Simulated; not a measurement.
# F6Cs2Ag, PBE: a self-consistent calculation at fixed positions

Program: an electronic-structure code (development build), plane waves with its own PAW datasets. The cell is a known structure type with other elements put in, then strained and with its atoms displaced. It was generated, and needn't be a real material.

## Input

Lengths are in Å, energies in eV and positions fractional. Keys for the starting density, mixing and convergence are left out.

```yaml
crystal:
  lattice:
    - [-3.178054, 3.196852, 4.496321]
    - [3.177319, -3.168219, 4.475541]
    - [3.16983, 3.159996, -4.476061]
  atoms:
    - { symbol: F, position: [0.20375, 0.192188, 0.005734] }
    - { symbol: F, position: [0.780245, 0.788563, 0.989811] }
    - { symbol: F, position: [0.179737, 0.204084, 0.373104] }
    - { symbol: F, position: [0.202044, 0.792756, 0.980188] }
    - { symbol: F, position: [0.798553, 0.783056, 0.584256] }
    - { symbol: F, position: [0.812859, 0.191235, 0.006186] }
    - { symbol: Cs, position: [0.746854, 0.258023, 0.520236] }
    - { symbol: Cs, position: [0.267432, 0.750969, 0.499954] }
    - { symbol: Ag, position: [0.977302, 0.990992, 0.983948] }
kpoints:
  mp_grid: { grid: [4, 4, 4], shift: [0.0, 0.5, 0.0] }
magnetization:
  spin_polarized: false
scf:
  occupations: { method: cold, width: 0.0924 }
  lower_state_search: "off"
hamiltonian:
  pseudopotentials: { kind: paw }
  xc: pbe
basis:
  ecutwfc: 420
```

## Result

- Free energy: -23778.0368 eV per cell, -2642.0041 eV per atom (its zero depends on the PAW datasets)
- Energy extrapolated to zero smearing: -23778.0305 eV per cell
- Valence electrons: 79
- k-points at the start of the run: 32
- Spin: not polarised

Electrons near each atom are the smooth valence density's integral over a sphere (radii in Å: F 0.96, Cs 1.40, Ag 1.40). The spheres may overlap, only waves up to 11 Å⁻¹ are summed, and the values aren't ionic charges.

| Atom | Electrons |
|---|---|
| F 1 | 6.77 |
| F 2 | 6.77 |
| F 3 | 6.81 |
| F 4 | 6.70 |
| F 5 | 6.77 |
| F 6 | 6.93 |
| Cs 7 | 6.70 |
| Cs 8 | 6.70 |
| Ag 9 | 20.96 |

Long-wave Fourier components of the smooth valence density, as its integral over the cell times exp(-iG·r), in electrons:

| h k l | d, Å | Re | Im |
|---|---|---|---|
| 1 0 0 | 5.202 | 27.3 | 2.51 |
| 1 0 -1 | 5.182 | 28.3 | 0.18 |
| 0 1 0 | 5.181 | 26.8 | 1.56 |
| 0 1 -1 | 5.171 | 30.2 | -0.92 |
| 1 -1 0 | 4.497 | 20.0 | 2.65 |
| 1 1 -1 | 4.486 | 19.4 | -0.25 |
| 0 0 1 | 4.486 | 20.0 | 1.59 |
| 2 0 -1 | 3.183 | 11.5 | 2.59 |
| 1 1 0 | 3.179 | 11.7 | 0.01 |
| 1 -1 1 | 3.178 | 14.4 | 1.03 |
| 1 -1 -1 | 3.174 | 11.8 | 2.17 |
| 0 2 -1 | 3.169 | 13.1 | -1.82 |
| 1 1 -2 | 3.165 | 12.9 | 0.01 |
| 2 -1 0 | 2.716 | 9.87 | 4.37 |

This state isn't known to be the ground state.
